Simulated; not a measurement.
# Zn5Y, PBE with spin-orbit coupling: a self-consistent calculation at fixed positions

Program: an electronic-structure code (development build), plane waves with its own PAW datasets. The cell is strained, with displaced atoms. It was generated, and needn't be a real material.

## Input

Lengths are in Å, energies in eV and positions fractional. Keys for the starting density, mixing and convergence are left out.

```yaml
crystal:
  lattice:
    - [2.673234, 4.55956, -0.023544]
    - [-2.63207, 4.535794, 0.077697]
    - [-0.085562, 0.026423, 4.362206]
  atoms:
    - { symbol: Zn, position: [0.561695, 0.487099, 0.549015] }
    - { symbol: Zn, position: [0.554855, 0.93417, 0.471643] }
    - { symbol: Zn, position: [0.922083, 0.481406, 0.473114] }
    - { symbol: Zn, position: [0.266703, 0.343597, 0.914643] }
    - { symbol: Zn, position: [0.721607, 0.660013, 0.035252] }
    - { symbol: "Y", position: [0.005332, 0.929774, 0.969881] }
kpoints:
  mp_grid: { grid: [4, 4, 4], shift: [0.5, 0.0, 0.5] }
magnetization:
  noncollinear: true
  spin_orbit: true
scf:
  occupations: { method: fermi_dirac }
hamiltonian:
  pseudopotentials: { kind: paw_fr }
  xc: pbe
basis:
  ecutwfc: 420
```

## Result

- Free energy: -20442.4769 eV per cell, -3407.0795 eV per atom (its zero depends on the PAW datasets)
- Energy extrapolated to zero smearing: -20442.4447 eV per cell
- Valence electrons: 71
- k-points at the start of the run: 32
- Spin: spinor wavefunctions, with every site's spin moment under 0.01 μB

Electrons near each atom are the smooth valence density's integral over a sphere (radii in Å: Zn 1.40, Y 1.40). The spheres may overlap, only waves up to 11 Å⁻¹ are summed, and the values aren't ionic charges.

| Atom | Electrons |
|---|---|
| Zn 1 | 11.86 |
| Zn 2 | 11.57 |
| Zn 3 | 12.22 |
| Zn 4 | 11.38 |
| Zn 5 | 11.82 |
| Y 6 | 8.90 |

Long-wave Fourier components of the smooth valence density, as its integral over the cell times exp(-iG·r), in electrons:

| h k l | d, Å | Re | Im |
|---|---|---|---|
| 1 0 0 | 4.599 | -5.17 | 11.7 |
| 0 1 0 | 4.562 | -15.0 | 5.46 |
| 1 1 0 | 4.547 | -17.0 | -6.83 |
| 0 0 1 | 4.359 | -3.65 | 3.87 |
| 0 1 1 | 3.216 | 10.8 | -1.55 |
| 1 0 -1 | 3.208 | 4.80 | -8.05 |
| 1 1 1 | 3.166 | -4.08 | 13.5 |
| 1 1 -1 | 3.128 | 5.24 | 4.98 |
| 1 0 1 | 3.122 | 17.7 | -10.6 |
| 0 1 -1 | 3.091 | -0.48 | 4.52 |
| 1 -1 0 | 2.651 | 12.2 | -2.35 |
| 2 1 0 | 2.642 | 13.9 | -1.73 |
| 1 2 0 | 2.621 | 9.11 | 6.64 |
| 1 -1 -1 | 2.305 | 21.1 | -6.88 |

This state isn't known to be the ground state.
